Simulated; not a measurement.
# Ba3In2Br2O5, r2SCAN: a self-consistent calculation at fixed positions

Program: an electronic-structure code (development build), plane waves with its own PAW datasets. The cell is a known structure type with other elements put in, at an estimated volume. It was generated, and needn't be a real material.

## Input

Lengths are in Å, energies in eV and positions fractional. Keys for the starting density, mixing and convergence are left out.

```yaml
crystal:
  lattice:
    - [0.0, 4.293385, 0.0]
    - [4.293385, 0.0, 0.0]
    - [2.146693, 2.146693, -12.633655]
  atoms:
    - { symbol: Ba, position: [0.5, 0.5, 0.0] }
    - { symbol: Ba, position: [0.3386, 0.3386, 0.3228] }
    - { symbol: Ba, position: [0.6614, 0.6614, 0.6772] }
    - { symbol: In, position: [0.0822, 0.0822, 0.8356] }
    - { symbol: In, position: [0.9178, 0.9178, 0.1644] }
    - { symbol: Br, position: [0.2053, 0.2053, 0.5894] }
    - { symbol: Br, position: [0.7947, 0.7947, 0.4106] }
    - { symbol: O, position: [0.594, 0.094, 0.812] }
    - { symbol: O, position: [0.094, 0.594, 0.812] }
    - { symbol: O, position: [0.406, 0.906, 0.188] }
    - { symbol: O, position: [0.906, 0.406, 0.188] }
    - { symbol: O, position: [0.0, 0.0, 0.0] }
kpoints:
  mp_grid: { grid: [4, 4, 2], shift: [0.5, 0.5, 0.5] }
magnetization:
  spin_polarized: false
scf:
  occupations: { method: fermi_dirac }
  lower_state_search: "off"
hamiltonian:
  pseudopotentials: { kind: paw }
  xc: r2scan
basis:
  ecutwfc: 500
```

## Result

- Free energy: -37561.3995 eV per cell, -3130.1166 eV per atom (its zero depends on the PAW datasets)
- Energy extrapolated to zero smearing: -37561.3995 eV per cell
- Valence electrons: 100
- k-points at the start of the run: 10
- Spin: not polarised

Electrons near each atom are the smooth valence density's integral over a sphere (radii in Å: Ba 1.40, In 1.40, Br 1.40, O 0.95). The spheres may overlap, only waves up to 11 Å⁻¹ are summed, and the values aren't ionic charges.

| Atom | Electrons |
|---|---|
| Ba 1 | 7.29 |
| Ba 2 | 7.40 |
| Ba 3 | 7.40 |
| In 4 | 11.60 |
| In 5 | 11.60 |
| Br 6 | 6.20 |
| Br 7 | 6.20 |
| O 8 | 5.67 |
| O 9 | 5.67 |
| O 10 | 5.67 |
| O 11 | 5.67 |
| O 12 | 5.70 |

Long-wave Fourier components of the smooth valence density, as its integral over the cell times exp(-iG·r), in electrons:

| h k l | d, Å | Re | Im |
|---|---|---|---|
| 0 0 1 | 12.634 | 17.6 | 0.00 |
| 0 0 2 | 6.317 | -17.9 | 0.00 |
| 0 1 1 | 4.233 | 12.9 | 0.00 |
| 1 0 1 | 4.233 | 12.9 | 0.00 |
| 0 1 0 | 4.233 | 12.9 | 0.00 |
| 1 0 0 | 4.233 | 12.9 | 0.00 |
| 0 0 3 | 4.211 | -15.9 | 0.00 |
| 0 1 2 | 3.825 | 4.40 | 0.00 |
| 0 1 -1 | 3.825 | 4.40 | 0.00 |
| 1 0 2 | 3.825 | 4.40 | 0.00 |
| 1 0 -1 | 3.825 | 4.40 | 0.00 |
| 0 1 3 | 3.272 | -8.83 | 0.00 |
| 0 1 -2 | 3.272 | -8.83 | 0.00 |
| 1 0 3 | 3.272 | -8.83 | 0.00 |

This state isn't known to be the ground state.
